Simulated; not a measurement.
# V2F6, PBE +U: a self-consistent calculation at fixed positions

Program: an electronic-structure code (development build), plane waves with its own PAW datasets. The cell is a known structure type with other elements put in, at an estimated volume. It was generated, and needn't be a real material.

## Input

Lengths are in Å, energies in eV and positions fractional. Keys for the starting density, mixing and convergence are left out.

```yaml
crystal:
  lattice:
    - [0.0, 3.97479266, 3.97479266]
    - [3.97479266, 0.0, 3.97479266]
    - [3.97479266, 3.97479266, 0.0]
  atoms:
    - { symbol: V, position: [0.0, 0.0, 0.0], spin: 2.0 }
    - { symbol: V, position: [0.5, 0.5, 0.5], spin: 2.0 }
    - { symbol: F, position: [0.75, 0.25, 0.25] }
    - { symbol: F, position: [0.25, 0.75, 0.75] }
    - { symbol: F, position: [0.25, 0.75, 0.25] }
    - { symbol: F, position: [0.75, 0.25, 0.75] }
    - { symbol: F, position: [0.25, 0.25, 0.75] }
    - { symbol: F, position: [0.75, 0.75, 0.25] }
kpoints:
  mp_grid: { grid: [4, 4, 4], shift: [0.0, 0.0, 0.0] }
magnetization:
  spin_polarized: true
scf:
  occupations: { method: fermi_dirac }
  lower_state_search: full
hamiltonian:
  pseudopotentials: { kind: paw }
  xc: pbe
  hubbard:
    projectors: all-electron-ortho-atomic
    sites: [{ species: V, l: d, u_eff: 5.13 }]
basis:
  ecutwfc: 420
```

## Result

- Free energy: -10676.2497 eV per cell, -1334.5312 eV per atom (its zero depends on the PAW datasets)
- Energy extrapolated to zero smearing: -10676.2497 eV per cell
- Valence electrons: 68
- k-points at the start of the run: 36 (the crystal's symmetry wasn't imposed)
- Spin: collinear
- Total spin moment of the cell: about 0.0 μB

Electrons near each atom are the smooth valence density's integral over a sphere (radii in Å: V 1.40, F 0.96). The spheres may overlap, only waves up to 11 Å⁻¹ are summed, and the values aren't ionic charges. The spin moments are the program's own, from other spheres that don't overlap.

| Atom | Electrons | Spin moment, μB |
|---|---|---|
| V 1 | 12.34 | -1.58 |
| V 2 | 12.34 | 1.58 |
| F 3 | 6.75 | 0.00 |
| F 4 | 6.75 | 0.00 |
| F 5 | 6.75 | 0.00 |
| F 6 | 6.75 | 0.00 |
| F 7 | 6.75 | 0.00 |
| F 8 | 6.75 | 0.00 |

Long-wave Fourier components of the smooth valence density, as the integral over the cell of the density times exp(-iG·r), in electrons:

| h k l | d, Å | Re | Im |
|---|---|---|---|
| 1 1 1 | 4.590 | 0.04 | 0.00 |
| 0 0 1 | 4.590 | -0.04 | 0.00 |
| 0 1 1 | 3.975 | 31.1 | 0.00 |
| 1 0 1 | 3.975 | 31.1 | 0.00 |
| 1 1 0 | 3.975 | 31.1 | 0.00 |
| 1 1 2 | 2.811 | 4.95 | 0.00 |
| 1 2 1 | 2.811 | 4.84 | 0.00 |
| 1 -1 0 | 2.811 | 4.75 | 0.00 |
| 2 1 1 | 2.811 | 4.84 | 0.00 |
| 0 1 -1 | 2.811 | 4.84 | 0.00 |
| 1 0 -1 | 2.811 | 4.84 | 0.00 |
| 0 1 2 | 2.397 | -0.05 | 0.00 |
| 0 2 1 | 2.397 | 0.06 | 0.00 |
| 1 0 2 | 2.397 | -0.05 | 0.00 |

This state isn't known to be the ground state.
